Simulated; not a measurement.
# In2Pd4Er2, r2SCAN +U: a self-consistent calculation at fixed positions

Program: an electronic-structure code (development build), plane waves with its own PAW datasets. The cell is strained, with displaced atoms. It was generated, and needn't be a real material.

## Input

Lengths are in Å, energies in eV and positions fractional. Keys for the starting density, mixing and convergence are left out.

```yaml
crystal:
  lattice:
    - [-3.318444, 6.885064, 3.351897]
    - [3.348088, 0.036136, 3.309267]
    - [3.386064, 3.477261, -0.001839]
  atoms:
    - { symbol: In, position: [0.003234, 0.000982, 0.998255] }
    - { symbol: In, position: [0.503105, 0.507931, 0.991829] }
    - { symbol: Pd, position: [0.1274, 0.374132, 0.255866] }
    - { symbol: Pd, position: [0.631999, 0.885249, 0.243996] }
    - { symbol: Pd, position: [0.365738, 0.127994, 0.752918] }
    - { symbol: Pd, position: [0.880529, 0.631789, 0.738555] }
    - { symbol: Er, position: [0.245449, 0.747569, 0.512607] }
    - { symbol: Er, position: [0.748339, 0.245939, 0.498693] }
kpoints:
  mp_grid: { grid: [3, 5, 5], shift: [0.0, 0.0, 0.0] }
magnetization:
  spin_polarized: true
scf:
  occupations: { method: fermi_dirac }
hamiltonian:
  pseudopotentials: { kind: paw }
  xc: r2scan
  hubbard:
    projectors: all-electron-ortho-atomic
    sites:
      - { species: Er, l: f, u_eff: 3.26 }
      - { species: Pd, l: d, u_eff: 0.73 }
basis:
  ecutwfc: 500
```

## Result

- Free energy: -63371.7414 eV per cell, -7921.4677 eV per atom (its zero depends on the PAW datasets)
- Energy extrapolated to zero smearing: -63371.6800 eV per cell
- Valence electrons: 142
- k-points at the start of the run: 38
- Spin: collinear
- Total spin moment of the cell: about 6.2 μB

Electrons near each atom are the smooth valence density's integral over a sphere (radii in Å: In 1.40, Pd 1.40, Er 1.40). The spheres may overlap, only waves up to 11 Å⁻¹ are summed, and the values aren't ionic charges. The spin moments are the program's own, from other spheres that don't overlap.

| Atom | Electrons | Spin moment, μB |
|---|---|---|
| In 1 | 11.54 | 0.00 |
| In 2 | 11.51 | 0.00 |
| Pd 3 | 17.36 | 0.00 |
| Pd 4 | 17.35 | 0.00 |
| Pd 5 | 17.36 | 0.00 |
| Pd 6 | 17.36 | 0.00 |
| Er 7 | 19.85 | 3.03 |
| Er 8 | 19.83 | 3.04 |

Long-wave Fourier components of the smooth valence density, as its integral over the cell times exp(-iG·r), in electrons:

| h k l | d, Å | Re | Im |
|---|---|---|---|
| 1 0 0 | 7.790 | 1.84 | -0.76 |
| 1 0 1 | 4.150 | 0.77 | 0.10 |
| 0 1 1 | 4.068 | -0.94 | -0.57 |
| 0 1 0 | 4.003 | 1.11 | -0.07 |
| 0 0 1 | 3.920 | -15.5 | 1.74 |
| 1 1 1 | 3.916 | -12.9 | -0.50 |
| 2 0 0 | 3.895 | -17.1 | -2.10 |
| 1 -1 0 | 3.862 | -13.6 | 0.21 |
| 2 0 1 | 3.450 | -3.52 | 0.18 |
| 1 -1 -1 | 3.359 | -3.53 | 0.29 |
| 1 1 0 | 3.321 | -3.43 | 2.40 |
| 2 1 1 | 3.117 | -0.53 | -0.51 |
| 2 -1 0 | 3.091 | -1.89 | -1.92 |
| 1 0 -1 | 3.085 | -3.95 | -0.40 |

This state isn't known to be the ground state. An open f shell has many self-consistent states, and a run often ends in a higher one.
